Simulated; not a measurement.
# W3O9, PBE: a self-consistent calculation at fixed positions

Program: an electronic-structure code (development build), plane waves with its own PAW datasets. The cell matches entry 1004057 of the Crystallography Open Database, at 0.986 times its volume per atom.

## Input

Lengths are in Å, energies in eV and positions fractional. Keys for the starting density, mixing and convergence are left out.

```yaml
crystal:
  lattice:
    - [3.631406, 6.289776, 0.0]
    - [-3.631406, 6.289776, 0.0]
    - [0.0, 0.0, 3.8802]
  atoms:
    - { symbol: W, position: [0.5, 0.5, 0.0] }
    - { symbol: W, position: [0.5, 0.0, 0.0] }
    - { symbol: W, position: [0.0, 0.5, 0.0] }
    - { symbol: O, position: [0.5, 0.5, 0.5] }
    - { symbol: O, position: [0.5, 0.0, 0.5] }
    - { symbol: O, position: [0.0, 0.5, 0.5] }
    - { symbol: O, position: [0.212, 0.212, 0.0] }
    - { symbol: O, position: [0.788, 0.424, 0.0] }
    - { symbol: O, position: [0.576, 0.212, 0.0] }
    - { symbol: O, position: [0.788, 0.788, 0.0] }
    - { symbol: O, position: [0.212, 0.576, 0.0] }
    - { symbol: O, position: [0.424, 0.788, 0.0] }
kpoints:
  mp_grid: { grid: [3, 3, 5], shift: [0.0, 0.0, 0.5] }
magnetization:
  spin_polarized: false
scf:
  occupations: { method: fermi_dirac }
  lower_state_search: "off"
hamiltonian:
  pseudopotentials: { kind: paw }
  xc: pbe
basis:
  ecutwfc: 420
```

## Result

- Free energy: -36264.4110 eV per cell, -3022.0342 eV per atom (its zero depends on the PAW datasets)
- Energy extrapolated to zero smearing: -36264.4100 eV per cell
- Valence electrons: 96
- k-points at the start of the run: 9
- Spin: not polarised

Electrons near each atom are the smooth valence density's integral over a sphere (radii in Å: W 1.40, O 0.95). The spheres may overlap, only waves up to 11 Å⁻¹ are summed, and the values aren't ionic charges.

| Atom | Electrons |
|---|---|
| W 1 | 13.60 |
| W 2 | 13.60 |
| W 3 | 13.60 |
| O 4 | 5.76 |
| O 5 | 5.76 |
| O 6 | 5.76 |
| O 7 | 5.84 |
| O 8 | 5.84 |
| O 9 | 5.84 |
| O 10 | 5.84 |
| O 11 | 5.84 |
| O 12 | 5.84 |

Long-wave Fourier components of the smooth valence density, as its integral over the cell times exp(-iG·r), in electrons:

| h k l | d, Å | Re | Im |
|---|---|---|---|
| 1 0 0 | 6.290 | -21.8 | 0.00 |
| 0 1 0 | 6.290 | -21.8 | 0.00 |
| 1 1 0 | 6.290 | -21.8 | 0.00 |
| 0 0 1 | 3.880 | 41.8 | 0.00 |
| 1 -1 0 | 3.631 | -16.4 | 0.00 |
| 2 1 0 | 3.631 | -16.4 | 0.00 |
| 1 2 0 | 3.631 | -16.4 | 0.00 |
| 0 1 1 | 3.302 | -6.98 | 0.00 |
| 0 1 -1 | 3.302 | -6.98 | 0.00 |
| 1 0 1 | 3.302 | -6.98 | 0.00 |
| 1 0 -1 | 3.302 | -6.98 | 0.00 |
| 1 1 1 | 3.302 | -6.98 | 0.00 |
| 1 1 -1 | 3.302 | -6.98 | 0.00 |
| 2 0 0 | 3.145 | 25.0 | 0.00 |

This state isn't known to be the ground state.
